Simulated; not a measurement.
# Se, PBE: a self-consistent calculation at fixed positions

Program: an electronic-structure code (development build), plane waves with its own PAW datasets. The system is an isolated atom, molecule or cluster in a periodic box.

## Input

Lengths are in Å, energies in eV and positions fractional. Keys for the starting density, mixing and convergence are left out.

```yaml
crystal:
  lattice:
    - [5.873305, 0.0, 0.0]
    - [0.0, 8.557348, 0.0]
    - [0.0, 0.0, 9.742999]
  atoms:
    - { symbol: Se, position: [0.210633, 0.873164, 0.040758] }
kpoints:
  mp_grid: { grid: [1, 1, 1], shift: [0.0, 0.0, 0.0] }
magnetization:
  spin_polarized: false
scf:
  occupations: { method: fermi_dirac }
  lower_state_search: "off"
hamiltonian:
  pseudopotentials: { kind: paw }
  xc: pbe
basis:
  ecutwfc: 420
```

## Result

- Free energy: -5465.9082 eV per cell, -5465.9082 eV per atom (its zero depends on the PAW datasets)
- Energy extrapolated to zero smearing: -5465.7176 eV per cell
- Valence electrons: 16
- k-points at the start of the run: 1
- Spin: not polarised

Electrons near each atom are the smooth valence density's integral over a sphere (radii in Å: Se 1.40). The spheres may overlap, only waves up to 11 Å⁻¹ are summed, and the values aren't ionic charges.

| Atom | Electrons |
|---|---|
| Se 1 | 14.46 |

Long-wave Fourier components of the smooth valence density, as its integral over the cell times exp(-iG·r), in electrons:

| h k l | d, Å | Re | Im |
|---|---|---|---|
| 0 0 1 | 9.743 | 14.8 | -3.87 |
| 0 1 0 | 8.557 | 10.5 | 10.8 |
| 0 1 1 | 6.429 | 12.4 | 7.43 |
| 0 1 -1 | 6.429 | 7.14 | 12.5 |
| 1 0 0 | 5.873 | 3.47 | -13.8 |
| 1 0 1 | 5.030 | -0.12 | -13.6 |
| 1 0 -1 | 5.030 | 6.58 | -11.9 |
| 0 0 2 | 4.872 | 11.7 | -6.59 |
| 1 1 0 | 4.843 | 11.6 | -6.77 |
| 1 -1 0 | 4.843 | -7.03 | -11.5 |
| 1 1 1 | 4.336 | 9.19 | -9.14 |
| 1 1 -1 | 4.336 | 12.5 | -3.46 |
| 1 -1 1 | 4.336 | -9.35 | -8.98 |
| 1 -1 -1 | 4.336 | -3.75 | -12.4 |

This state isn't known to be the ground state.
